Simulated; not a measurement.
# Al2OK2Tl2, PBE: a self-consistent calculation at fixed positions

Program: an electronic-structure code (development build), plane waves with its own PAW datasets. The cell is a known structure type with other elements put in, at an estimated volume. It was generated, and needn't be a real material.

## Input

Lengths are in Å, energies in eV and positions fractional. Keys for the starting density, mixing and convergence are left out.

```yaml
crystal:
  lattice:
    - [2.794508, 4.840227, 0.0]
    - [-2.794508, 4.840227, 0.0]
    - [0.0, 0.0, 7.534748]
  atoms:
    - { symbol: Al, position: [0.0, 0.0, 0.28] }
    - { symbol: Al, position: [0.0, 0.0, 0.72] }
    - { symbol: O, position: [0.0, 0.0, 0.5] }
    - { symbol: K, position: [0.3333, 0.3334, 0.5] }
    - { symbol: K, position: [0.6667, 0.6666, 0.5] }
    - { symbol: Tl, position: [0.3333, 0.3334, 0.0] }
    - { symbol: Tl, position: [0.6667, 0.6666, 0.0] }
kpoints:
  mp_grid: { grid: [4, 4, 3], shift: [0.0, 0.0, 0.0] }
magnetization:
  spin_polarized: false
scf:
  occupations: { method: fermi_dirac, width: 0.1169 }
  lower_state_search: "off"
hamiltonian:
  pseudopotentials: { kind: paw }
  xc: pbe
basis:
  ecutwfc: 420
```

## Result

- Free energy: -27605.4735 eV per cell, -3943.6391 eV per atom (its zero depends on the PAW datasets)
- Energy extrapolated to zero smearing: -27605.3897 eV per cell
- Valence electrons: 56
- k-points at the start of the run: 14
- Spin: not polarised

Electrons near each atom are the smooth valence density's integral over a sphere (radii in Å: Al 1.40, O 0.95, K 1.40, Tl 1.40). The spheres may overlap, only waves up to 11 Å⁻¹ are summed, and the values aren't ionic charges.

| Atom | Electrons |
|---|---|
| Al 1 | 2.72 |
| Al 2 | 2.72 |
| O 3 | 5.87 |
| K 4 | 7.86 |
| K 5 | 7.86 |
| Tl 6 | 11.19 |
| Tl 7 | 11.19 |

Long-wave Fourier components of the smooth valence density, as its integral over the cell times exp(-iG·r), in electrons:

| h k l | d, Å | Re | Im |
|---|---|---|---|
| 0 0 1 | 7.535 | 0.94 | 0.00 |
| 0 1 0 | 4.840 | -8.22 | 0.00 |
| 1 0 0 | 4.840 | -8.21 | 0.00 |
| 1 1 0 | 4.840 | -8.21 | 0.00 |
| 0 1 1 | 4.072 | -8.34 | 0.00 |
| 0 1 -1 | 4.072 | -8.34 | 0.00 |
| 1 0 1 | 4.072 | -8.34 | 0.00 |
| 1 0 -1 | 4.072 | -8.34 | 0.00 |
| 1 1 1 | 4.072 | -8.34 | 0.00 |
| 1 1 -1 | 4.072 | -8.34 | 0.00 |
| 0 0 2 | 3.767 | 31.7 | 0.00 |
| 0 1 2 | 2.973 | -8.05 | 0.00 |
| 0 1 -2 | 2.973 | -8.05 | 0.00 |
| 1 0 2 | 2.973 | -8.03 | 0.00 |

This state isn't known to be the ground state.
